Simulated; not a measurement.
# Sr4H4O4BaAuSn3, a composed functional: a self-consistent calculation at fixed positions

Program: an electronic-structure code (development build), plane waves with its own PAW datasets. The cell is a stack of two films. It was generated, and needn't be a real material.

## Input

Lengths are in Å, energies in eV and positions fractional. Keys for the starting density, mixing and convergence are left out.

```yaml
crystal:
  lattice:
    - [6.290451, -0.05305, -0.056245]
    - [-2.701656, -6.633349, 0.016211]
    - [-0.075693, 0.010778, 8.469336]
  atoms:
    - { symbol: Sr, position: [0.466294, 0.410729, 0.339278] }
    - { symbol: Sr, position: [0.441393, 0.806207, 0.11974] }
    - { symbol: Sr, position: [0.929577, 0.286043, 0.109875] }
    - { symbol: Sr, position: [0.965399, 0.914662, 0.338785] }
    - { symbol: H, position: [0.003726, 0.601671, 0.287324] }
    - { symbol: H, position: [0.893351, 0.616935, 0.061224] }
    - { symbol: H, position: [0.415729, 0.140275, 0.163987] }
    - { symbol: H, position: [0.515239, 0.097123, 0.39106] }
    - { symbol: O, position: [0.152863, 0.567239, 0.356161] }
    - { symbol: O, position: [0.747697, 0.633181, 0.129814] }
    - { symbol: O, position: [0.256956, 0.138901, 0.11511] }
    - { symbol: O, position: [0.652474, 0.083121, 0.338588] }
    - { symbol: Ba, position: [0.458246, 0.770612, 0.647933] }
    - { symbol: Au, position: [0.805667, 0.422502, 0.646321] }
    - { symbol: Sn, position: [0.042076, 0.168995, 0.629791] }
    - { symbol: Sn, position: [0.934865, 0.762376, 0.837377] }
    - { symbol: Sn, position: [0.443103, 0.267495, 0.843805] }
kpoints:
  mp_grid: { grid: [3, 3, 2], shift: [0.0, 0.5, 0.5] }
magnetization:
  spin_polarized: false
scf:
  occupations: { method: fermi_dirac }
  lower_state_search: "off"
hamiltonian:
  pseudopotentials: { kind: paw }
  xc: { exchange: { pbe: 0.35, rpbe: 0.65 }, correlation: pbe }
basis:
  ecutwfc: 420
```

## Result

- Free energy: -53739.5644 eV per cell, -3161.1508 eV per atom (its zero depends on the PAW datasets)
- Energy extrapolated to zero smearing: -53739.4506 eV per cell
- Valence electrons: 139
- k-points at the start of the run: 9
- Spin: not polarised

Electrons near each atom are the smooth valence density's integral over a sphere (radii in Å: Sr 1.40, H 0.66, O 0.95, Ba 1.40, Au 1.40, Sn 1.40). The spheres may overlap, only waves up to 11 Å⁻¹ are summed, and the values aren't ionic charges.

| Atom | Electrons |
|---|---|
| Sr 1 | 8.08 |
| Sr 2 | 8.03 |
| Sr 3 | 8.02 |
| Sr 4 | 8.10 |
| H 5 | 0.69 |
| H 6 | 0.78 |
| H 7 | 0.87 |
| H 8 | 0.96 |
| O 9 | 5.58 |
| O 10 | 5.66 |
| O 11 | 5.70 |
| O 12 | 5.74 |
| Ba 13 | 7.37 |
| Au 14 | 17.83 |
| Sn 15 | 12.26 |
| Sn 16 | 12.18 |
| Sn 17 | 12.15 |

Long-wave Fourier components of the smooth valence density, as its integral over the cell times exp(-iG·r), in electrons:

| h k l | d, Å | Re | Im |
|---|---|---|---|
| 0 0 1 | 8.468 | -4.93 | 5.73 |
| 0 1 0 | 6.656 | -7.96 | -12.3 |
| 1 0 0 | 5.845 | 9.45 | 12.0 |
| 1 -1 0 | 5.517 | 5.60 | -15.1 |
| 0 1 -1 | 5.239 | -2.55 | 14.3 |
| 0 1 1 | 5.227 | 11.9 | -0.33 |
| 1 0 -1 | 4.850 | 0.79 | -13.3 |
| 1 0 1 | 4.772 | -15.3 | 3.06 |
| 1 -1 -1 | 4.654 | -8.30 | -12.6 |
| 1 -1 1 | 4.592 | 21.6 | -10.1 |
| 0 0 2 | 4.234 | -22.1 | -12.8 |
| 1 1 0 | 3.757 | -2.44 | -8.09 |
| 0 1 -2 | 3.576 | 11.8 | -5.76 |
| 0 1 2 | 3.569 | -6.96 | 4.78 |

This state isn't known to be the ground state.
